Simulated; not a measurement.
# Pb2Se2O6, r2SCAN: a self-consistent calculation at fixed positions

Program: an electronic-structure code (development build), plane waves with its own PAW datasets. The cell is disordered. It was generated, and needn't be a real material.

## Input

Lengths are in Å, energies in eV and positions fractional. Keys for the starting density, mixing and convergence are left out.

```yaml
crystal:
  lattice:
    - [5.585152, 0.619123, -0.932286]
    - [0.609095, 5.501079, 0.217014]
    - [-1.557778, 0.512327, 5.917501]
  atoms:
    - { symbol: Pb, position: [0.966864, 0.951206, 0.79222] }
    - { symbol: Pb, position: [0.014276, 0.383344, 0.43173] }
    - { symbol: Se, position: [0.718191, 0.937786, 0.163518] }
    - { symbol: Se, position: [0.09827, 0.407909, 0.967782] }
    - { symbol: O, position: [0.575698, 0.36004, 0.50661] }
    - { symbol: O, position: [0.248889, 0.682863, 0.266406] }
    - { symbol: O, position: [0.644825, 0.715171, 0.500514] }
    - { symbol: O, position: [0.301257, 0.701194, 0.624171] }
    - { symbol: O, position: [0.456952, 0.008104, 0.711902] }
    - { symbol: O, position: [0.338331, 0.029729, 0.286835] }
kpoints:
  mp_grid: { grid: [4, 4, 3], shift: [0.0, 0.0, 0.5] }
magnetization:
  spin_polarized: false
scf:
  occupations: { method: fermi_dirac }
  lower_state_search: "off"
hamiltonian:
  pseudopotentials: { kind: paw }
  xc: r2scan
basis:
  ecutwfc: 500
```

## Result

- Free energy: -38184.3265 eV per cell, -3818.4326 eV per atom (its zero depends on the PAW datasets)
- Energy extrapolated to zero smearing: -38184.1942 eV per cell
- Valence electrons: 96
- k-points at the start of the run: 26
- Spin: not polarised

Electrons near each atom are the smooth valence density's integral over a sphere (radii in Å: Pb 1.40, Se 1.40, O 0.95). The spheres may overlap, only waves up to 11 Å⁻¹ are summed, and the values aren't ionic charges.

| Atom | Electrons |
|---|---|
| Pb 1 | 11.78 |
| Pb 2 | 11.75 |
| Se 3 | 14.53 |
| Se 4 | 14.72 |
| O 5 | 5.26 |
| O 6 | 5.23 |
| O 7 | 5.27 |
| O 8 | 5.25 |
| O 9 | 5.26 |
| O 10 | 5.25 |

Long-wave Fourier components of the smooth valence density, as the integral over the cell of the density times exp(-iG·r), in electrons:

| h k l | d, Å | Re | Im |
|---|---|---|---|
| 0 0 1 | 5.526 | -4.27 | -4.26 |
| 0 1 0 | 5.311 | 5.61 | 3.58 |
| 1 0 0 | 5.034 | 11.7 | -3.03 |
| 1 0 -1 | 4.913 | 8.12 | -6.85 |
| 1 1 0 | 4.273 | -16.5 | 5.31 |
| 0 1 1 | 4.270 | 8.60 | -1.74 |
| 1 1 -1 | 3.777 | -11.9 | 2.79 |
| 0 1 -1 | 3.501 | 5.92 | -2.43 |
| 1 -1 -1 | 3.457 | -4.52 | 5.93 |
| 1 -1 0 | 3.243 | -8.05 | 22.8 |
| 1 0 1 | 3.116 | 16.6 | 3.98 |
| 1 1 1 | 3.087 | -7.96 | 22.6 |
| 1 0 -2 | 3.030 | -2.67 | -15.9 |
| 2 0 -1 | 2.784 | -0.34 | -24.5 |

This state isn't known to be the ground state.
